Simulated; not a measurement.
# Pd4As8, PBE: a self-consistent calculation at fixed positions

Program: an electronic-structure code (development build), plane waves with its own PAW datasets. The cell is strained, with displaced atoms. It was generated, and needn't be a real material.

## Input

Lengths are in Å, energies in eV and positions fractional. Keys for the starting density, mixing and convergence are left out.

```yaml
crystal:
  lattice:
    - [6.082456, -0.023898, -0.021557]
    - [-0.023898, 6.234636, -0.040219]
    - [-0.021557, -0.040219, 6.178082]
  atoms:
    - { symbol: Pd, position: [0.001783, 0.001709, 0.996389] }
    - { symbol: Pd, position: [0.496225, 0.993047, 0.501756] }
    - { symbol: Pd, position: [0.508299, 0.488713, 0.992478] }
    - { symbol: Pd, position: [0.998373, 0.50741, 0.494341] }
    - { symbol: As, position: [0.379631, 0.384492, 0.369907] }
    - { symbol: As, position: [0.113452, 0.613167, 0.882204] }
    - { symbol: As, position: [0.892952, 0.126781, 0.60084] }
    - { symbol: As, position: [0.621784, 0.87739, 0.113103] }
    - { symbol: As, position: [0.612231, 0.625398, 0.630632] }
    - { symbol: As, position: [0.88391, 0.384468, 0.125635] }
    - { symbol: As, position: [0.114244, 0.885052, 0.383066] }
    - { symbol: As, position: [0.380821, 0.114814, 0.877659] }
kpoints:
  mp_grid: { grid: [3, 3, 3], shift: [0.5, 0.0, 0.5] }
magnetization:
  spin_polarized: false
scf:
  occupations: { method: fermi_dirac }
  lower_state_search: "off"
hamiltonian:
  pseudopotentials: { kind: paw }
  xc: pbe
basis:
  ecutwfc: 420
```

## Result

- Free energy: -66743.9636 eV per cell, -5561.9970 eV per atom (its zero depends on the PAW datasets)
- Energy extrapolated to zero smearing: -66743.9097 eV per cell
- Valence electrons: 192
- k-points at the start of the run: 14
- Spin: not polarised

Electrons near each atom are the smooth valence density's integral over a sphere (radii in Å: Pd 1.40, As 1.40). The spheres may overlap, only waves up to 11 Å⁻¹ are summed, and the values aren't ionic charges.

| Atom | Electrons |
|---|---|
| Pd 1 | 17.37 |
| Pd 2 | 17.38 |
| Pd 3 | 17.44 |
| Pd 4 | 17.44 |
| As 5 | 13.93 |
| As 6 | 13.96 |
| As 7 | 14.00 |
| As 8 | 13.96 |
| As 9 | 13.99 |
| As 10 | 14.04 |
| As 11 | 14.06 |
| As 12 | 14.02 |

Long-wave Fourier components of the smooth valence density, as the integral over the cell of the density times exp(-iG·r), in electrons:

| h k l | d, Å | Re | Im |
|---|---|---|---|
| 0 1 0 | 6.234 | -0.49 | 0.35 |
| 0 0 1 | 6.178 | 0.07 | -0.18 |
| 1 0 0 | 6.082 | 1.28 | -0.20 |
| 0 1 -1 | 4.417 | 0.01 | -1.49 |
| 1 -1 0 | 4.371 | 1.02 | -0.88 |
| 0 1 1 | 4.360 | -3.07 | -0.50 |
| 1 0 -1 | 4.350 | -2.54 | 3.77 |
| 1 1 0 | 4.337 | -1.19 | -2.39 |
| 1 0 1 | 4.319 | -1.28 | -1.33 |
| 1 -1 1 | 3.575 | 18.6 | -1.46 |
| 1 1 -1 | 3.573 | 13.6 | 1.91 |
| 1 -1 -1 | 3.561 | 17.4 | -3.05 |
| 1 1 1 | 3.526 | 17.3 | 1.06 |
| 0 2 0 | 3.117 | 54.2 | 1.35 |

This state isn't known to be the ground state.
